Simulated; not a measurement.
# Ag4Rb4O4, PBE: a self-consistent calculation at fixed positions

Program: an electronic-structure code (development build), plane waves with its own PAW datasets. The cell is a known structure type with other elements put in, then strained and with its atoms displaced. It was generated, and needn't be a real material. It carries a charge of -1 e.

## Input

Lengths are in Å, energies in eV and positions fractional. Keys for the starting density, mixing and convergence are left out.

```yaml
crystal:
  lattice:
    - [0.028333, 0.044937, 6.109092]
    - [5.038502, -5.031788, 3.040754]
    - [5.001223, 5.022841, -2.993685]
  atoms:
    - { symbol: Ag, position: [0.403328, 0.198489, 0.505566] }
    - { symbol: Ag, position: [0.397574, 0.496174, 0.79342] }
    - { symbol: Ag, position: [0.112751, 0.79217, 0.499884] }
    - { symbol: Ag, position: [0.103078, 0.495754, 0.198363] }
    - { symbol: Rb, position: [0.750403, 0.191337, 0.184156] }
    - { symbol: Rb, position: [0.065857, 0.184313, 0.810117] }
    - { symbol: Rb, position: [0.751365, 0.80921, 0.818046] }
    - { symbol: Rb, position: [0.417266, 0.818399, 0.180753] }
    - { symbol: O, position: [0.240134, 0.195449, 0.189468] }
    - { symbol: O, position: [0.560749, 0.192649, 0.806972] }
    - { symbol: O, position: [0.254252, 0.811036, 0.817221] }
    - { symbol: O, position: [0.936943, 0.813881, 0.187624] }
kpoints:
  mp_grid: { grid: [4, 3, 3], shift: [0.0, 0.5, 0.5] }
magnetization:
  spin_polarized: false
scf:
  occupations: { method: fermi_dirac }
  lower_state_search: "off"
hamiltonian:
  pseudopotentials: { kind: paw }
  xc: pbe
total_charge: -1
basis:
  ecutwfc: 420
```

## Result

- Free energy: -45692.6196 eV per cell, -3807.7183 eV per atom (its zero depends on the PAW datasets)
- Energy extrapolated to zero smearing: -45692.5683 eV per cell
- Valence electrons: 137
- k-points at the start of the run: 19
- Spin: not polarised

Electrons near each atom are the smooth valence density's integral over a sphere (radii in Å: Ag 1.40, Rb 1.40, O 0.95). The spheres may overlap, only waves up to 11 Å⁻¹ are summed, and the values aren't ionic charges.

| Atom | Electrons |
|---|---|
| Ag 1 | 18.04 |
| Ag 2 | 18.03 |
| Ag 3 | 18.00 |
| Ag 4 | 18.03 |
| Rb 5 | 7.51 |
| Rb 6 | 7.51 |
| Rb 7 | 7.51 |
| Rb 8 | 7.52 |
| O 9 | 5.53 |
| O 10 | 5.54 |
| O 11 | 5.51 |
| O 12 | 5.51 |

Long-wave Fourier components of the smooth valence density, as the integral over the cell of the density times exp(-iG·r), in electrons:

| h k l | d, Å | Re | Im |
|---|---|---|---|
| 0 1 0 | 7.127 | -4.59 | -0.78 |
| 0 0 1 | 7.113 | -3.61 | 0.96 |
| 1 0 0 | 5.261 | -0.49 | -39.5 |
| 1 1 0 | 5.240 | 0.72 | 37.1 |
| 1 0 -1 | 5.197 | 1.79 | 39.2 |
| 1 1 -1 | 5.193 | 0.27 | -36.4 |
| 0 1 -1 | 5.049 | -12.2 | 0.26 |
| 0 1 1 | 5.020 | -11.4 | 0.03 |
| 1 0 1 | 3.657 | 1.48 | -10.5 |
| 1 -1 0 | 3.646 | -1.73 | -9.48 |
| 1 1 1 | 3.645 | -1.58 | 8.79 |
| 1 2 0 | 3.625 | 0.96 | 9.39 |
| 1 -1 -1 | 3.619 | 0.46 | 9.06 |
| 1 2 -1 | 3.615 | -0.11 | -10.7 |

This state isn't known to be the ground state.
